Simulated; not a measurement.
# In2LuSi2, r2SCAN: a self-consistent calculation at fixed positions

Program: an electronic-structure code (development build), plane waves with its own PAW datasets. The cell is a known structure type with other elements put in, at an estimated volume, with no exact symmetry. It was generated, and needn't be a real material.

## Input

Lengths are in Å, energies in eV and positions fractional. Keys for the starting density, mixing and convergence are left out.

```yaml
crystal:
  lattice:
    - [4.45906503, 0.00807609, -0.03213662]
    - [-2.22253806, 3.88130009, -0.00838223]
    - [-0.05110274, -0.04489487, 7.04985257]
  atoms:
    - { symbol: In, position: [0.249686, 0.599724, 0.599259] }
    - { symbol: In, position: [0.645859, 0.317995, 0.395613] }
    - { symbol: Lu, position: [0.977426, 0.96811, 0.963922] }
    - { symbol: Si, position: [0.303636, 0.741363, 0.303836] }
    - { symbol: Si, position: [0.591831, 0.256714, 0.747342] }
kpoints:
  mp_grid: { grid: [5, 5, 3], shift: [0.5, 0.5, 0.5] }
magnetization:
  spin_polarized: false
scf:
  occupations: { method: fermi_dirac }
  lower_state_search: "off"
hamiltonian:
  pseudopotentials: { kind: paw }
  xc: r2scan
basis:
  ecutwfc: 500
```

## Result

- Free energy: -27242.8088 eV per cell, -5448.5618 eV per atom (its zero depends on the PAW datasets)
- Energy extrapolated to zero smearing: -27242.7759 eV per cell
- Valence electrons: 59
- k-points at the start of the run: 38
- Spin: not polarised

Electrons near each atom are the smooth valence density's integral over a sphere (radii in Å: In 1.40, Lu 1.40, Si 1.40). The spheres may overlap, only waves up to 11 Å⁻¹ are summed, and the values aren't ionic charges.

| Atom | Electrons |
|---|---|
| In 1 | 11.83 |
| In 2 | 11.77 |
| Lu 3 | 22.64 |
| Si 4 | 3.72 |
| Si 5 | 3.40 |

Long-wave Fourier components of the smooth valence density, as its integral over the cell times exp(-iG·r), in electrons:

| h k l | d, Å | Re | Im |
|---|---|---|---|
| 0 0 1 | 7.049 | 2.65 | 5.04 |
| 0 1 0 | 3.885 | 7.62 | 0.93 |
| 1 0 0 | 3.873 | 11.4 | 0.05 |
| 1 -1 0 | 3.861 | 6.90 | -2.78 |
| 0 0 2 | 3.524 | 18.7 | 9.38 |
| 1 0 -1 | 3.422 | 15.7 | -1.91 |
| 0 1 -1 | 3.421 | 31.1 | 2.86 |
| 1 -1 -1 | 3.396 | 31.7 | -5.09 |
| 0 1 1 | 3.385 | 20.2 | 7.32 |
| 1 -1 1 | 3.378 | 18.9 | 3.32 |
| 1 0 1 | 3.368 | 27.8 | 10.8 |
| 1 0 -2 | 2.631 | 25.6 | -1.42 |
| 0 1 -2 | 2.627 | 3.74 | -6.55 |
| 1 -1 -2 | 2.611 | 1.85 | -7.43 |

This state isn't known to be the ground state.
